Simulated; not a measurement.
# Pb2Ni3S, HSE06: a self-consistent calculation at fixed positions

Program: an electronic-structure code (development build), plane waves with its own PAW datasets. The cell is a crystal's, with a point defect. It was generated, and needn't be a real material.

## Input

Lengths are in Å, energies in eV and positions fractional. Keys for the starting density, mixing and convergence are left out.

```yaml
crystal:
  lattice:
    - [2.753789, -1.708613, -4.651066]
    - [0.019311, 3.07619, -4.518662]
    - [2.594219, 1.638783, 4.578037]
  atoms:
    - { symbol: Pb, position: [0.941287, 0.019554, 0.996216] }
    - { symbol: Pb, position: [0.485025, 0.496458, 0.508887] }
    - { symbol: Ni, position: [0.49662, 0.998596, 0.50549] }
    - { symbol: Ni, position: [0.970801, 0.545155, 0.535641] }
    - { symbol: Ni, position: [0.936447, 0.017653, 0.491591] }
    - { symbol: S, position: [0.709769, 0.712395, 0.173156] }
kpoints:
  mp_grid: { grid: [2, 2, 3], shift: [0, 0, 0] }
magnetization:
  spin_polarized: false
scf:
  occupations: { method: fermi_dirac }
hamiltonian:
  pseudopotentials: { kind: paw }
  xc: hse06
basis:
  ecutwfc: 420
```

## Result

The hybrid ran on the mesh above. Its free energy and density were then corrected to a 4×4×4 mesh, by adding the change that a PBE run showed between the two meshes.

- Free energy: -42234.8122 eV per cell, -7039.1354 eV per atom (its zero depends on the PAW datasets)
- Valence electrons: 88
- k-points at the start of the run: 8
- Spin: not polarised

Electrons near each atom are the smooth valence density's integral over a sphere (radii in Å: Pb 1.40, Ni 1.38, S 1.32). The spheres may overlap, only waves up to 11 Å⁻¹ are summed, and the values aren't ionic charges.

| Atom | Electrons |
|---|---|
| Pb 1 | 12.08 |
| Pb 2 | 12.02 |
| Ni 3 | 17.87 |
| Ni 4 | 17.92 |
| Ni 5 | 17.95 |
| S 6 | 5.72 |

Long-wave Fourier components of the smooth valence density, as its integral over the cell times exp(-iG·r), in electrons:

| h k l | d, Å | Re | Im |
|---|---|---|---|
| 1 1 -1 | 4.579 | 16.1 | -4.38 |
| 1 0 0 | 4.513 | 12.6 | 15.4 |
| 0 1 0 | 4.432 | 15.2 | 5.31 |
| 0 0 1 | 4.365 | -44.7 | 0.43 |
| 1 0 -1 | 3.978 | 1.49 | -4.89 |
| 1 1 0 | 3.833 | -0.71 | 6.99 |
| 0 1 -1 | 3.809 | -0.09 | 1.18 |
| 2 1 -1 | 2.832 | 3.54 | 1.36 |
| 1 -1 0 | 2.753 | 1.55 | 4.07 |
| 1 1 -2 | 2.749 | 2.74 | -1.48 |
| 1 2 -1 | 2.732 | 2.59 | 3.89 |
| 0 1 1 | 2.693 | 0.23 | -4.72 |
| 1 0 1 | 2.673 | 2.55 | -1.30 |
| 2 1 -2 | 2.419 | 11.5 | 4.77 |

This state isn't known to be the ground state.
